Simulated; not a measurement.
# Hg2Tb4, PBE: a self-consistent calculation at fixed positions

Program: an electronic-structure code (development build), plane waves with its own PAW datasets. The cell is a known structure type with other elements put in, then strained and with its atoms displaced. It was generated, and needn't be a real material.

## Input

Lengths are in Å, energies in eV and positions fractional. Keys for the starting density, mixing and convergence are left out.

```yaml
crystal:
  lattice:
    - [2.593671, 4.489216, -0.002083]
    - [-2.66422, 4.529947, -0.024424]
    - [0.02787, -0.019091, 6.561631]
  atoms:
    - { symbol: Hg, position: [0.317834, 0.393164, 0.242327] }
    - { symbol: Hg, position: [0.594079, 0.663351, 0.665744] }
    - { symbol: Tb, position: [0.391419, 0.278183, 0.712394] }
    - { symbol: Tb, position: [0.653423, 0.675172, 0.271788] }
    - { symbol: Tb, position: [0.030391, 0.963467, 0.024869] }
    - { symbol: Tb, position: [0.002244, 0.003341, 0.529762] }
kpoints:
  mp_grid: { grid: [4, 4, 3], shift: [0.5, 0.5, 0.5] }
magnetization:
  spin_polarized: false
scf:
  occupations: { method: fermi_dirac }
  lower_state_search: "off"
hamiltonian:
  pseudopotentials: { kind: paw }
  xc: pbe
basis:
  ecutwfc: 420
```

## Result

- Free energy: -67382.2150 eV per cell, -11230.3692 eV per atom (its zero depends on the PAW datasets)
- Energy extrapolated to zero smearing: -67380.7019 eV per cell
- Valence electrons: 116
- k-points at the start of the run: 24
- Spin: not polarised

Electrons near each atom are the smooth valence density's integral over a sphere (radii in Å: Hg 1.40, Tb 1.40). The spheres may overlap, only waves up to 11 Å⁻¹ are summed, and the values aren't ionic charges.

| Atom | Electrons |
|---|---|
| Hg 1 | 18.76 |
| Hg 2 | 18.92 |
| Tb 3 | 17.03 |
| Tb 4 | 17.08 |
| Tb 5 | 16.93 |
| Tb 6 | 17.06 |

Long-wave Fourier components of the smooth valence density, as its integral over the cell times exp(-iG·r), in electrons:

| h k l | d, Å | Re | Im |
|---|---|---|---|
| 0 0 1 | 6.561 | -14.4 | -2.25 |
| 0 1 0 | 4.573 | -0.96 | 5.47 |
| 1 0 0 | 4.511 | -10.6 | -5.87 |
| 1 1 0 | 4.509 | 10.8 | -0.49 |
| 0 1 -1 | 3.770 | -1.16 | -11.2 |
| 0 1 1 | 3.734 | 9.83 | 7.15 |
| 1 1 -1 | 3.726 | -1.08 | 4.55 |
| 1 0 1 | 3.725 | 7.65 | -13.2 |
| 1 0 -1 | 3.710 | 10.6 | -0.09 |
| 1 1 1 | 3.706 | 6.32 | 11.2 |
| 0 0 2 | 3.281 | -19.6 | -23.6 |
| 0 1 -2 | 2.679 | 36.5 | 6.15 |
| 1 1 -2 | 2.660 | 34.0 | 0.88 |
| 1 0 2 | 2.659 | 40.2 | 6.20 |

This state isn't known to be the ground state.
